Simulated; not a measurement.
# Au2Sn2Sr2, HSE06: a self-consistent calculation at fixed positions

Program: an electronic-structure code (development build), plane waves with its own PAW datasets. The cell is a known structure type with other elements put in, then strained and with its atoms displaced. It was generated, and needn't be a real material.

## Input

Lengths are in Å, energies in eV and positions fractional. Keys for the starting density, mixing and convergence are left out.

```yaml
crystal:
  lattice:
    - [-2.28536, 3.933508, 4.210596]
    - [4.53217, -0.050817, 0.024074]
    - [2.205244, 3.605078, -3.957107]
  atoms:
    - { symbol: Au, position: [0.930787, 0.704044, 0.578841] }
    - { symbol: Au, position: [0.412003, 0.673898, 0.079688] }
    - { symbol: Sn, position: [0.319419, 0.031054, 0.282526] }
    - { symbol: Sn, position: [0.647235, 0.005592, 0.674505] }
    - { symbol: Sr, position: [0.3044, 0.268158, 0.691037] }
    - { symbol: Sr, position: [0.857789, 0.411644, 0.103899] }
kpoints:
  mp_grid: { grid: [2, 3, 2], shift: [0, 0, 0] }
magnetization:
  spin_polarized: false
scf:
  occupations: { method: gaussian, width: 0.0404 }
hamiltonian:
  pseudopotentials: { kind: paw }
  xc: hse06
basis:
  ecutwfc: 420
```

## Result

The hybrid ran on the mesh above. Its free energy and density were then corrected to a 3×5×4 mesh, by adding the change that a PBE run showed between the two meshes.

- Free energy: -45457.4578 eV per cell, -7576.2430 eV per atom (its zero depends on the PAW datasets)
- Valence electrons: 86
- k-points at the start of the run: 8
- Spin: not polarised

Electrons near each atom are the smooth valence density's integral over a sphere (radii in Å: Au 1.40, Sn 1.40, Sr 1.40). The spheres may overlap, only waves up to 11 Å⁻¹ are summed, and the values aren't ionic charges.

| Atom | Electrons |
|---|---|
| Au 1 | 17.95 |
| Au 2 | 18.11 |
| Sn 3 | 12.60 |
| Sn 4 | 12.52 |
| Sr 5 | 8.26 |
| Sr 6 | 8.10 |

Long-wave Fourier components of the smooth valence density, as its integral over the cell times exp(-iG·r), in electrons:

| h k l | d, Å | Re | Im |
|---|---|---|---|
| 1 0 0 | 5.734 | -8.98 | -4.30 |
| 0 0 1 | 5.359 | -4.51 | 1.41 |
| 1 0 -1 | 4.089 | -0.54 | -14.6 |
| 0 1 0 | 3.983 | 3.29 | 14.8 |
| 1 -1 -1 | 3.944 | -3.36 | 15.0 |
| 1 -1 0 | 3.921 | -7.46 | -5.22 |
| 0 1 1 | 3.844 | -10.8 | 2.22 |
| 1 0 1 | 3.762 | -28.3 | -1.26 |
| 2 0 0 | 2.867 | 0.74 | 24.1 |
| 2 -1 -1 | 2.866 | -10.4 | -1.96 |
| 1 1 0 | 2.865 | -11.4 | 0.34 |
| 2 -1 0 | 2.796 | 0.94 | -28.2 |
| 0 1 -1 | 2.795 | -10.4 | -2.65 |
| 1 1 1 | 2.753 | -3.98 | -28.0 |

This state isn't known to be the ground state.
